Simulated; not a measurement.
# Mo4Li4S8, a composed functional: a self-consistent calculation at fixed positions

Program: an electronic-structure code (development build), plane waves with its own PAW datasets. The cell is strained, with displaced atoms. It was generated, and needn't be a real material.

## Input

Lengths are in Å, energies in eV and positions fractional. Keys for the starting density, mixing and convergence are left out.

```yaml
crystal:
  lattice:
    - [4.027494, 5.696465, -0.124484]
    - [-3.079333, 5.462734, -0.051087]
    - [0.045603, 0.144558, 6.054645]
  atoms:
    - { symbol: Mo, position: [0.470858, 0.249241, 0.498158] }
    - { symbol: Mo, position: [0.481395, 0.794985, 0.47964] }
    - { symbol: Li, position: [0.02835, 0.736569, 0.032553] }
    - { symbol: Li, position: [0.961924, 0.255002, 0.98052] }
    - { symbol: Mo, position: [0.895498, 0.799952, 0.508612] }
    - { symbol: Mo, position: [0.077726, 0.197792, 0.513841] }
    - { symbol: S, position: [0.098126, 0.413546, 0.739994] }
    - { symbol: S, position: [0.889772, 0.56519, 0.248079] }
    - { symbol: S, position: [0.666918, 0.917342, 0.777036] }
    - { symbol: S, position: [0.362533, 0.079639, 0.185784] }
    - { symbol: S, position: [0.133701, 0.899504, 0.785959] }
    - { symbol: S, position: [0.869943, 0.129394, 0.227393] }
    - { symbol: S, position: [0.717484, 0.361802, 0.737226] }
    - { symbol: S, position: [0.306938, 0.634729, 0.278387] }
    - { symbol: Li, position: [0.563178, 0.186813, 0.991175] }
    - { symbol: Li, position: [0.464214, 0.795837, 0.010338] }
kpoints:
  mp_grid: { grid: [3, 3, 3], shift: [0.5, 0.0, 0.5] }
magnetization:
  spin_polarized: false
scf:
  occupations: { method: fermi_dirac, width: 0.0173 }
  lower_state_search: "off"
hamiltonian:
  pseudopotentials: { kind: paw }
  xc: { exchange: r2scan, correlation: pbe }
basis:
  ecutwfc: 500
```

## Result

- Free energy: -27943.8917 eV per cell, -1746.4932 eV per atom (its zero depends on the PAW datasets)
- Energy extrapolated to zero smearing: -27943.8917 eV per cell
- Valence electrons: 116
- k-points at the start of the run: 14
- Spin: not polarised

Electrons near each atom are the smooth valence density's integral over a sphere (radii in Å: Mo 1.40, Li 1.40, S 1.32). The spheres may overlap, only waves up to 11 Å⁻¹ are summed, and the values aren't ionic charges.

| Atom | Electrons |
|---|---|
| Mo 1 | 12.49 |
| Mo 2 | 12.67 |
| Li 3 | 3.56 |
| Li 4 | 4.16 |
| Mo 5 | 12.92 |
| Mo 6 | 13.15 |
| S 7 | 5.97 |
| S 8 | 5.66 |
| S 9 | 5.80 |
| S 10 | 5.66 |
| S 11 | 5.54 |
| S 12 | 5.56 |
| S 13 | 5.47 |
| S 14 | 5.61 |
| Li 15 | 3.60 |
| Li 16 | 3.54 |

Long-wave Fourier components of the smooth valence density, as the integral over the cell of the density times exp(-iG·r), in electrons:

| h k l | d, Å | Re | Im |
|---|---|---|---|
| 1 0 0 | 6.306 | 2.71 | -0.30 |
| 0 0 1 | 6.056 | -34.0 | 0.07 |
| 0 1 0 | 5.668 | 12.8 | -1.57 |
| 1 1 0 | 5.561 | -8.95 | -2.35 |
| 1 0 1 | 4.373 | -0.56 | 5.37 |
| 1 0 -1 | 4.363 | 6.53 | -1.74 |
| 0 1 1 | 4.153 | -0.88 | 1.01 |
| 0 1 -1 | 4.124 | -7.27 | -0.99 |
| 1 1 1 | 4.115 | 6.91 | -0.62 |
| 1 1 -1 | 4.078 | 8.54 | 0.32 |
| 1 -1 0 | 3.531 | 1.25 | 1.31 |
| 2 1 0 | 3.454 | -7.08 | -2.84 |
| 2 0 0 | 3.153 | 22.6 | 6.82 |
| 1 2 0 | 3.135 | -2.20 | -3.04 |

This state isn't known to be the ground state.
